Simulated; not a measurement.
# K3F3O3Mo, PBE: a self-consistent calculation at fixed positions

Program: an electronic-structure code (development build), plane waves with its own PAW datasets. The cell is a known structure type with other elements put in, at an estimated volume. It was generated, and needn't be a real material.

## Input

Lengths are in Å, energies in eV and positions fractional. Keys for the starting density, mixing and convergence are left out.

```yaml
crystal:
  lattice:
    - [0.0, -3.622622, 5.211602]
    - [3.06098, -1.937471, -5.211602]
    - [6.580274, 0.0, 0.0]
  atoms:
    - { symbol: K, position: [0.2275, 0.455, 0.3175] }
    - { symbol: F, position: [0.8246, 0.9566, 0.6908] }
    - { symbol: F, position: [0.3526, 0.1772, 0.6908] }
    - { symbol: F, position: [0.132, 0.4846, 0.6908] }
    - { symbol: O, position: [0.2542, 0.1548, 0.1533] }
    - { symbol: O, position: [0.6919, 0.9461, 0.1533] }
    - { symbol: O, position: [0.9006, 0.5925, 0.1533] }
    - { symbol: Mo, position: [0.0, 0.0, 0.0] }
    - { symbol: K, position: [0.7349, 0.4698, 0.7953] }
    - { symbol: K, position: [0.51, 0.02, 0.47] }
kpoints:
  mp_grid: { grid: [4, 4, 4], shift: [0.0, 0.0, 0.0] }
magnetization:
  spin_polarized: false
scf:
  occupations: { method: fermi_dirac }
  lower_state_search: "off"
hamiltonian:
  pseudopotentials: { kind: paw }
  xc: pbe
basis:
  ecutwfc: 420
```

## Result

- Free energy: -13702.7904 eV per cell, -1370.2790 eV per atom (its zero depends on the PAW datasets)
- Energy extrapolated to zero smearing: -13702.7904 eV per cell
- Valence electrons: 80
- k-points at the start of the run: 14
- Spin: not polarised

Electrons near each atom are the smooth valence density's integral over a sphere (radii in Å: K 1.40, F 0.96, O 0.95, Mo 1.40). The spheres may overlap, only waves up to 11 Å⁻¹ are summed, and the values aren't ionic charges.

| Atom | Electrons |
|---|---|
| K 1 | 7.88 |
| F 2 | 6.66 |
| F 3 | 6.66 |
| F 4 | 6.66 |
| O 5 | 5.50 |
| O 6 | 5.50 |
| O 7 | 5.50 |
| Mo 8 | 12.38 |
| K 9 | 7.87 |
| K 10 | 7.89 |

Long-wave Fourier components of the smooth valence density, as the integral over the cell of the density times exp(-iG·r), in electrons:

| h k l | d, Å | Re | Im |
|---|---|---|---|
| 0 0 1 | 5.465 | 5.33 | 3.72 |
| 1 -1 0 | 5.212 | 9.88 | 0.88 |
| 0 1 1 | 5.212 | 9.88 | 0.88 |
| 1 0 0 | 5.212 | 9.88 | -0.88 |
| 0 1 0 | 4.566 | 9.98 | -8.31 |
| 1 0 1 | 4.566 | 9.98 | 8.31 |
| 1 -1 -1 | 4.566 | 9.98 | -8.31 |
| 1 -1 1 | 3.286 | 17.7 | -5.33 |
| 1 0 -1 | 3.286 | 17.7 | 5.33 |
| 0 1 2 | 3.286 | 17.7 | -5.33 |
| 1 -2 -1 | 3.174 | 11.3 | -2.02 |
| 2 -1 0 | 3.174 | 11.3 | 2.02 |
| 1 1 1 | 3.174 | 11.3 | -2.02 |
| 0 1 -1 | 2.816 | 0.41 | 4.09 |

This state isn't known to be the ground state.
